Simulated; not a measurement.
# Mg4Sn4La4, r2SCAN: a self-consistent calculation at fixed positions

Program: an electronic-structure code (development build), plane waves with its own PAW datasets. The cell is a known structure type with other elements put in, at an estimated volume. It was generated, and needn't be a real material.

## Input

Lengths are in Å, energies in eV and positions fractional. Keys for the starting density, mixing and convergence are left out.

```yaml
crystal:
  lattice:
    - [8.085151, 0.0, 0.0]
    - [0.0, 4.862952, 0.0]
    - [0.0, 0.0, 8.648542]
  atoms:
    - { symbol: Mg, position: [0.644, 0.25, 0.066] }
    - { symbol: Mg, position: [0.856, 0.75, 0.566] }
    - { symbol: Mg, position: [0.144, 0.25, 0.434] }
    - { symbol: Mg, position: [0.356, 0.75, 0.934] }
    - { symbol: Sn, position: [0.278, 0.25, 0.108] }
    - { symbol: Sn, position: [0.222, 0.75, 0.608] }
    - { symbol: Sn, position: [0.778, 0.25, 0.392] }
    - { symbol: Sn, position: [0.722, 0.75, 0.892] }
    - { symbol: La, position: [0.511, 0.25, 0.688] }
    - { symbol: La, position: [0.989, 0.75, 0.188] }
    - { symbol: La, position: [0.011, 0.25, 0.812] }
    - { symbol: La, position: [0.489, 0.75, 0.312] }
kpoints:
  mp_grid: { grid: [3, 4, 2], shift: [0.5, 0.0, 0.5] }
magnetization:
  spin_polarized: false
scf:
  occupations: { method: gaussian, width: 0.2159 }
  lower_state_search: "off"
hamiltonian:
  pseudopotentials: { kind: paw }
  xc: r2scan
basis:
  ecutwfc: 500
```

## Result

- Free energy: -56926.9460 eV per cell, -4743.9122 eV per atom (its zero depends on the PAW datasets)
- Energy extrapolated to zero smearing: -56926.8404 eV per cell
- Valence electrons: 140
- k-points at the start of the run: 6
- Spin: not polarised

Electrons near each atom are the smooth valence density's integral over a sphere (radii in Å: Mg 1.40, Sn 1.40, La 1.40). The spheres may overlap, only waves up to 11 Å⁻¹ are summed, and the values aren't ionic charges.

| Atom | Electrons |
|---|---|
| Mg 1 | 8.91 |
| Mg 2 | 8.91 |
| Mg 3 | 8.91 |
| Mg 4 | 8.91 |
| Sn 5 | 12.37 |
| Sn 6 | 12.37 |
| Sn 7 | 12.37 |
| Sn 8 | 12.37 |
| La 9 | 8.15 |
| La 10 | 8.15 |
| La 11 | 8.15 |
| La 12 | 8.15 |

Long-wave Fourier components of the smooth valence density, as its integral over the cell times exp(-iG·r), in electrons:

| h k l | d, Å | Re | Im |
|---|---|---|---|
| 1 0 1 | 5.906 | -14.2 | 0.00 |
| 1 0 -1 | 5.906 | -14.2 | 0.00 |
| 0 0 2 | 4.324 | 12.8 | 0.00 |
| 0 1 1 | 4.239 | -16.2 | 0.00 |
| 0 1 -1 | 4.239 | 16.2 | 0.00 |
| 2 0 0 | 4.043 | -22.4 | 0.00 |
| 1 0 2 | 3.813 | -18.7 | 0.00 |
| 1 0 -2 | 3.813 | 18.7 | 0.00 |
| 1 1 1 | 3.754 | -8.12 | 0.00 |
| 1 1 -1 | 3.754 | -8.12 | 0.00 |
| 1 -1 1 | 3.754 | 8.12 | 0.00 |
| 1 -1 -1 | 3.754 | 8.12 | 0.00 |
| 2 0 1 | 3.662 | -0.96 | 0.00 |
| 2 0 -1 | 3.662 | 0.96 | 0.00 |

This state isn't known to be the ground state.
